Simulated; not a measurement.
# Zn2Si4Eu2Ir2Sm, r2SCAN: a self-consistent calculation at fixed positions

Program: an electronic-structure code (development build), plane waves with its own PAW datasets. The cell is a stack of two films. It was generated, and needn't be a real material.

## Input

Lengths are in Å, energies in eV and positions fractional. Keys for the starting density, mixing and convergence are left out.

```yaml
crystal:
  lattice:
    - [4.212733, 0.001496, -0.00198]
    - [1.084667, 3.92281, -0.000657]
    - [-0.006799, -0.000547, 14.464561]
  atoms:
    - { symbol: Zn, position: [0.408375, 0.500801, 0.523571] }
    - { symbol: Zn, position: [0.680506, 0.903092, 0.217629] }
    - { symbol: Si, position: [0.373401, 0.492809, 0.223072] }
    - { symbol: Si, position: [0.682522, 0.841883, 0.515381] }
    - { symbol: Eu, position: [0.097204, 0.185861, 0.35789] }
    - { symbol: Eu, position: [0.009325, 0.253189, 0.066065] }
    - { symbol: Ir, position: [0.028018, 0.091007, 0.760027] }
    - { symbol: Ir, position: [0.597089, 0.540873, 0.743359] }
    - { symbol: Si, position: [0.517644, 0.040945, 0.670804] }
    - { symbol: Si, position: [0.01034, 0.532783, 0.822442] }
    - { symbol: Sm, position: [0.515043, 0.032488, 0.919039] }
kpoints:
  mp_grid: { grid: [5, 5, 2], shift: [0.5, 0.5, 0.0] }
magnetization:
  spin_polarized: false
scf:
  occupations: { method: methfessel_paxton, width: 0.0605 }
hamiltonian:
  pseudopotentials: { kind: paw }
  xc: r2scan
basis:
  ecutwfc: 500
```

## Result

- Free energy: -58901.2686 eV per cell, -5354.6608 eV per atom (its zero depends on the PAW datasets)
- Energy extrapolated to zero smearing: -58901.2684 eV per cell
- Valence electrons: 124
- k-points at the start of the run: 26
- Spin: not polarised

Electrons near each atom are the smooth valence density's integral over a sphere (radii in Å: Zn 1.40, Si 1.40, Eu 1.40, Ir 1.40, Sm 1.40). The spheres may overlap, only waves up to 11 Å⁻¹ are summed, and the values aren't ionic charges.

| Atom | Electrons |
|---|---|
| Zn 1 | 11.46 |
| Zn 2 | 11.39 |
| Si 3 | 3.33 |
| Si 4 | 3.51 |
| Eu 5 | 14.69 |
| Eu 6 | 14.76 |
| Ir 7 | 16.90 |
| Ir 8 | 16.87 |
| Si 9 | 4.00 |
| Si 10 | 5.08 |
| Sm 11 | 13.83 |

Long-wave Fourier components of the smooth valence density, as its integral over the cell times exp(-iG·r), in electrons:

| h k l | d, Å | Re | Im |
|---|---|---|---|
| 0 0 1 | 14.465 | 6.05 | 14.8 |
| 0 0 2 | 7.232 | -19.6 | 6.64 |
| 0 0 3 | 4.822 | -3.30 | -18.1 |
| 1 0 0 | 4.060 | -1.63 | 2.44 |
| 0 1 0 | 3.922 | 10.6 | -21.2 |
| 1 0 -1 | 3.910 | 9.22 | 19.8 |
| 1 0 1 | 3.908 | 2.72 | -2.37 |
| 0 1 -1 | 3.786 | 18.3 | 0.71 |
| 0 1 1 | 3.786 | 11.8 | -13.5 |
| 0 0 4 | 3.616 | 23.0 | -5.83 |
| 1 0 -2 | 3.542 | -12.8 | -14.4 |
| 1 0 2 | 3.539 | 2.53 | -11.8 |
| 0 1 -2 | 3.448 | -13.8 | -18.4 |
| 0 1 2 | 3.448 | -1.41 | 6.00 |

This state isn't known to be the ground state.
